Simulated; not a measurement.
# Cs4Tl2As4, HSE06: a self-consistent calculation at fixed positions

Program: an electronic-structure code (development build), plane waves with its own PAW datasets. The cell is a known structure type with other elements put in, then strained and with its atoms displaced. It was generated, and needn't be a real material.

## Input

Lengths are in Å, energies in eV and positions fractional. Keys for the starting density, mixing and convergence are left out.

```yaml
crystal:
  lattice:
    - [0.017913, 0.052076, 7.107293]
    - [7.273388, -3.899797, 3.543568]
    - [7.263508, 3.915024, -3.505807]
  atoms:
    - { symbol: Cs, position: [0.344877, 0.012035, 0.689087] }
    - { symbol: Cs, position: [0.656734, 0.992264, 0.303065] }
    - { symbol: Cs, position: [0.148853, 0.692623, 0.0124] }
    - { symbol: Cs, position: [0.832606, 0.312871, 0.987864] }
    - { symbol: Tl, position: [0.23512, 0.499623, 0.498264] }
    - { symbol: Tl, position: [0.756106, 0.49387, 0.506403] }
    - { symbol: As, position: [0.329557, 0.761907, 0.430974] }
    - { symbol: As, position: [0.673627, 0.222151, 0.582595] }
    - { symbol: As, position: [0.186227, 0.414423, 0.773551] }
    - { symbol: As, position: [0.81786, 0.570371, 0.224358] }
kpoints:
  mp_grid: { grid: [2, 2, 2], shift: [0, 0, 0] }
magnetization:
  spin_polarized: false
scf:
  occupations: { method: fermi_dirac }
hamiltonian:
  pseudopotentials: { kind: paw }
  xc: hse06
basis:
  ecutwfc: 420
```

## Result

The hybrid ran on the mesh above. Its free energy and density were then corrected to a 4×3×3 mesh, by adding the change that a PBE run showed between the two meshes.

- Free energy: -65028.9964 eV per cell, -6502.8996 eV per atom (its zero depends on the PAW datasets)
- Valence electrons: 122
- k-points at the start of the run: 8
- Spin: not polarised

Electrons near each atom are the smooth valence density's integral over a sphere (radii in Å: Cs 1.40, Tl 1.40, As 1.40). The spheres may overlap, only waves up to 11 Å⁻¹ are summed, and the values aren't ionic charges.

| Atom | Electrons |
|---|---|
| Cs 1 | 6.69 |
| Cs 2 | 6.69 |
| Cs 3 | 6.69 |
| Cs 4 | 6.69 |
| Tl 5 | 11.45 |
| Tl 6 | 11.42 |
| As 7 | 13.95 |
| As 8 | 13.93 |
| As 9 | 14.00 |
| As 10 | 13.95 |

Long-wave Fourier components of the smooth valence density, as its integral over the cell times exp(-iG·r), in electrons:

| h k l | d, Å | Re | Im |
|---|---|---|---|
| 0 1 1 | 7.268 | 33.4 | 0.76 |
| 0 0 1 | 6.924 | -34.0 | 1.29 |
| 0 1 0 | 6.912 | -34.8 | -1.56 |
| 1 1 0 | 6.397 | -0.60 | 0.56 |
| 1 0 -1 | 6.372 | -1.11 | 1.88 |
| 1 0 0 | 5.312 | -0.59 | 0.44 |
| 1 1 -1 | 5.235 | 1.04 | -0.07 |
| 1 1 1 | 4.299 | -24.7 | -0.32 |
| 1 -1 -1 | 4.278 | 25.7 | -2.52 |
| 1 2 0 | 4.253 | 24.6 | 3.48 |
| 1 0 -2 | 4.243 | -23.7 | -1.50 |
| 0 1 2 | 4.129 | -21.7 | 1.97 |
| 0 2 1 | 4.122 | -21.7 | -0.64 |
| 1 2 1 | 4.013 | 0.39 | 0.06 |

This state isn't known to be the ground state.
